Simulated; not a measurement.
# Sr4Br8, r2SCAN: a self-consistent calculation at fixed positions

Program: an electronic-structure code (development build), plane waves with its own PAW datasets. The cell is a known structure type with other elements put in, at an estimated volume. It was generated, and needn't be a real material.

## Input

Lengths are in Å, energies in eV and positions fractional. Keys for the starting density, mixing and convergence are left out.

```yaml
crystal:
  lattice:
    - [11.411513, 0.0, 0.0]
    - [0.0, 4.554238, 0.0]
    - [0.0, 0.0, 7.760717]
  atoms:
    - { symbol: Sr, position: [0.17, 0.25, 0.13] }
    - { symbol: Sr, position: [0.33, 0.75, 0.63] }
    - { symbol: Sr, position: [0.67, 0.25, 0.37] }
    - { symbol: Sr, position: [0.83, 0.75, 0.87] }
    - { symbol: Br, position: [0.392, 0.25, 0.377] }
    - { symbol: Br, position: [0.108, 0.75, 0.877] }
    - { symbol: Br, position: [0.892, 0.25, 0.123] }
    - { symbol: Br, position: [0.608, 0.75, 0.623] }
    - { symbol: Br, position: [0.38, 0.25, 0.883] }
    - { symbol: Br, position: [0.12, 0.75, 0.383] }
    - { symbol: Br, position: [0.88, 0.25, 0.617] }
    - { symbol: Br, position: [0.62, 0.75, 0.117] }
kpoints:
  mp_grid: { grid: [2, 4, 3], shift: [0.5, 0.0, 0.0] }
magnetization:
  spin_polarized: false
scf:
  occupations: { method: fermi_dirac }
  lower_state_search: "off"
hamiltonian:
  pseudopotentials: { kind: paw }
  xc: r2scan
basis:
  ecutwfc: 500
```

## Result

- Free energy: -36592.3071 eV per cell, -3049.3589 eV per atom (its zero depends on the PAW datasets)
- Energy extrapolated to zero smearing: -36592.3071 eV per cell
- Valence electrons: 96
- k-points at the start of the run: 6
- Spin: not polarised

Electrons near each atom are the smooth valence density's integral over a sphere (radii in Å: Sr 1.40, Br 1.40). The spheres may overlap, only waves up to 11 Å⁻¹ are summed, and the values aren't ionic charges.

| Atom | Electrons |
|---|---|
| Sr 1 | 7.98 |
| Sr 2 | 7.98 |
| Sr 3 | 7.98 |
| Sr 4 | 7.98 |
| Br 5 | 6.16 |
| Br 6 | 6.16 |
| Br 7 | 6.16 |
| Br 8 | 6.16 |
| Br 9 | 6.15 |
| Br 10 | 6.15 |
| Br 11 | 6.15 |
| Br 12 | 6.15 |

Long-wave Fourier components of the smooth valence density, as its integral over the cell times exp(-iG·r), in electrons:

| h k l | d, Å | Re | Im |
|---|---|---|---|
| 1 0 1 | 6.417 | 10.8 | 0.00 |
| 1 0 -1 | 6.417 | 10.8 | 0.00 |
| 2 0 0 | 5.706 | -9.91 | 0.00 |
| 2 0 1 | 4.597 | -16.3 | 0.00 |
| 2 0 -1 | 4.597 | 16.3 | 0.00 |
| 0 1 1 | 3.928 | -17.7 | 0.00 |
| 0 1 -1 | 3.928 | 17.7 | 0.00 |
| 0 0 2 | 3.880 | 0.66 | 0.00 |
| 1 1 1 | 3.714 | -14.7 | 0.00 |
| 1 1 -1 | 3.714 | -14.7 | 0.00 |
| 1 -1 1 | 3.714 | 14.7 | 0.00 |
| 1 -1 -1 | 3.714 | 14.7 | 0.00 |
| 1 0 2 | 3.674 | 1.13 | 0.00 |
| 1 0 -2 | 3.674 | -1.13 | 0.00 |

This state isn't known to be the ground state.
